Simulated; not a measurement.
# HoS, PBE with spin-orbit coupling: a self-consistent calculation at fixed positions

Program: an electronic-structure code (development build), plane waves with its own PAW datasets. The cell is a known structure type with other elements put in, at an estimated volume. It was generated, and needn't be a real material.

## Input

Lengths are in Å, energies in eV and positions fractional. Keys for the starting density, mixing and convergence are left out.

```yaml
crystal:
  lattice:
    - [0.0, 2.756346, 2.756346]
    - [2.756346, 0.0, 2.756346]
    - [2.756346, 2.756346, 0.0]
  atoms:
    - { symbol: Ho, position: [0.5, 0.5, 0.5], spin: 4, spin_axis: [0.70711, 0.70711, 0.0] }
    - { symbol: S, position: [0.0, 0.0, 0.0] }
kpoints:
  mp_grid: { grid: [6, 6, 6], shift: [0.0, 0.0, 0.0] }
magnetization:
  noncollinear: true
  spin_orbit: true
scf:
  occupations: { method: methfessel_paxton, width: 0.2945 }
hamiltonian:
  pseudopotentials: { kind: paw_fr }
  xc: pbe
basis:
  ecutwfc: 420
```

## Result

- Free energy: -12238.7142 eV per cell, -6119.3571 eV per atom (its zero depends on the PAW datasets)
- Energy extrapolated to zero smearing: -12238.7150 eV per cell
- Valence electrons: 27
- k-points at the start of the run: 46
- Spin: spinor wavefunctions
- Total spin moment of the cell: about (2.2, 2.2, 0.0) μB

Electrons near each atom are the smooth valence density's integral over a sphere (radii in Å: Ho 1.40, S 1.32). The spheres may overlap, only waves up to 11 Å⁻¹ are summed, and the values aren't ionic charges. The spin moments are the program's own, under a smooth weight round each atom that overlaps its neighbours', so an atom can show some of a neighbour's spin and they needn't add up to the total.

| Atom | Electrons | Spin moment (x, y, z), μB |
|---|---|---|
| Ho 1 | 19.00 | 2.17, 2.17, 0.00 |
| S 2 | 5.51 | -0.01, -0.01, 0.00 |

Long-wave Fourier components of the smooth valence density, as its integral over the cell times exp(-iG·r), in electrons:

| h k l | d, Å | Re | Im |
|---|---|---|---|
| 0 0 1 | 3.183 | -11.2 | 0.00 |
| 0 1 0 | 3.183 | -11.2 | 0.00 |
| 1 0 0 | 3.183 | -11.2 | 0.00 |
| 1 1 1 | 3.183 | -11.2 | 0.00 |
| 0 1 1 | 2.756 | 15.1 | 0.00 |
| 1 0 1 | 2.756 | 15.1 | 0.00 |
| 1 1 0 | 2.756 | 15.1 | 0.00 |
| 1 2 1 | 1.949 | 9.78 | 0.00 |
| 2 1 1 | 1.949 | 9.78 | 0.00 |
| 0 1 -1 | 1.949 | 9.78 | 0.00 |
| 1 0 -1 | 1.949 | 9.78 | 0.00 |
| 1 1 2 | 1.949 | 9.78 | 0.00 |
| 1 -1 0 | 1.949 | 9.80 | 0.00 |
| 0 1 2 | 1.662 | -7.09 | 0.00 |

A later search on this cell and these settings reached a state 8.0 meV per atom lower, so the state above isn't the ground state. An open f shell has many self-consistent states, and a run often ends in a higher one.
